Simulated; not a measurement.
# F3PrMn, r2SCAN with spin-orbit coupling: a self-consistent calculation at fixed positions

Program: an electronic-structure code (development build), plane waves with its own PAW datasets. The cell is a known structure type with other elements put in, then strained and with its atoms displaced. It was generated, and needn't be a real material.

## Input

Lengths are in Å, energies in eV and positions fractional. Keys for the starting density, mixing and convergence are left out.

```yaml
crystal:
  lattice:
    - [4.038398, -0.017954, 0.036632]
    - [-0.017954, 4.089614, -0.015755]
    - [0.036632, -0.015755, 3.937136]
  atoms:
    - { symbol: F, position: [0.497705, 0.019452, 0.001592] }
    - { symbol: F, position: [0.012808, 0.49972, 0.034856] }
    - { symbol: F, position: [0.020119, 0.999258, 0.509978] }
    - { symbol: Pr, position: [0.455051, 0.502962, 0.474365], spin: 2, spin_axis: [0.0093, -0.004, 0.99995] }
    - { symbol: Mn, position: [0.984405, 0.004713, 0.990997], spin: -4.5, spin_axis: [0.0093, -0.004, 0.99995] }
kpoints:
  mp_grid: { grid: [5, 5, 5], shift: [0.5, 0.5, 0.0] }
magnetization:
  noncollinear: true
  spin_orbit: true
scf:
  occupations: { method: gaussian, width: 0.2704 }
hamiltonian:
  pseudopotentials: { kind: paw_fr }
  xc: r2scan
basis:
  ecutwfc: 500
```

## Result

- Free energy: -13269.0622 eV per cell, -2653.8124 eV per atom (its zero depends on the PAW datasets)
- Energy extrapolated to zero smearing: -13269.0105 eV per cell
- Valence electrons: 49
- k-points at the start of the run: 125
- Spin: spinor wavefunctions
- Total spin moment of the cell: about (0.0, 0.0, -1.1) μB

Electrons near each atom are the smooth valence density's integral over a sphere (radii in Å: F 0.96, Pr 1.40, Mn 1.40). The spheres may overlap, only waves up to 11 Å⁻¹ are summed, and the values aren't ionic charges. The spin moments are the program's own, under a smooth weight round each atom that overlaps its neighbours', so an atom can show some of a neighbour's spin and they needn't add up to the total.

| Atom | Electrons | Spin moment (x, y, z), μB |
|---|---|---|
| F 1 | 6.80 | 0.00, 0.00, -0.34 |
| F 2 | 6.79 | 0.00, 0.00, -0.26 |
| F 3 | 6.82 | 0.00, 0.00, -0.41 |
| Pr 4 | 10.62 | 0.03, -0.01, 2.66 |
| Mn 5 | 14.91 | -0.04, 0.02, -4.03 |

Long-wave Fourier components of the smooth valence density, as its integral over the cell times exp(-iG·r), in electrons:

| h k l | d, Å | Re | Im |
|---|---|---|---|
| 0 1 0 | 4.089 | 9.97 | -0.93 |
| 1 0 0 | 4.038 | 10.3 | -2.42 |
| 0 0 1 | 3.937 | 10.1 | -1.58 |
| 1 -1 0 | 2.886 | 10.1 | 1.95 |
| 1 1 0 | 2.861 | 10.1 | 2.46 |
| 0 1 -1 | 2.847 | 10.2 | -3.95 |
| 1 0 1 | 2.845 | 9.37 | 3.28 |
| 0 1 1 | 2.825 | 10.2 | 1.78 |
| 1 0 -1 | 2.793 | 9.86 | 1.98 |
| 1 -1 1 | 2.348 | -8.39 | 1.61 |
| 1 1 1 | 2.323 | -8.27 | 2.30 |
| 1 -1 -1 | 2.307 | -8.65 | -0.88 |
| 1 1 -1 | 2.306 | -8.67 | -0.20 |
| 0 2 0 | 2.045 | 22.9 | -1.52 |

This state isn't known to be the ground state. An open f shell has many self-consistent states, and a run often ends in a higher one.
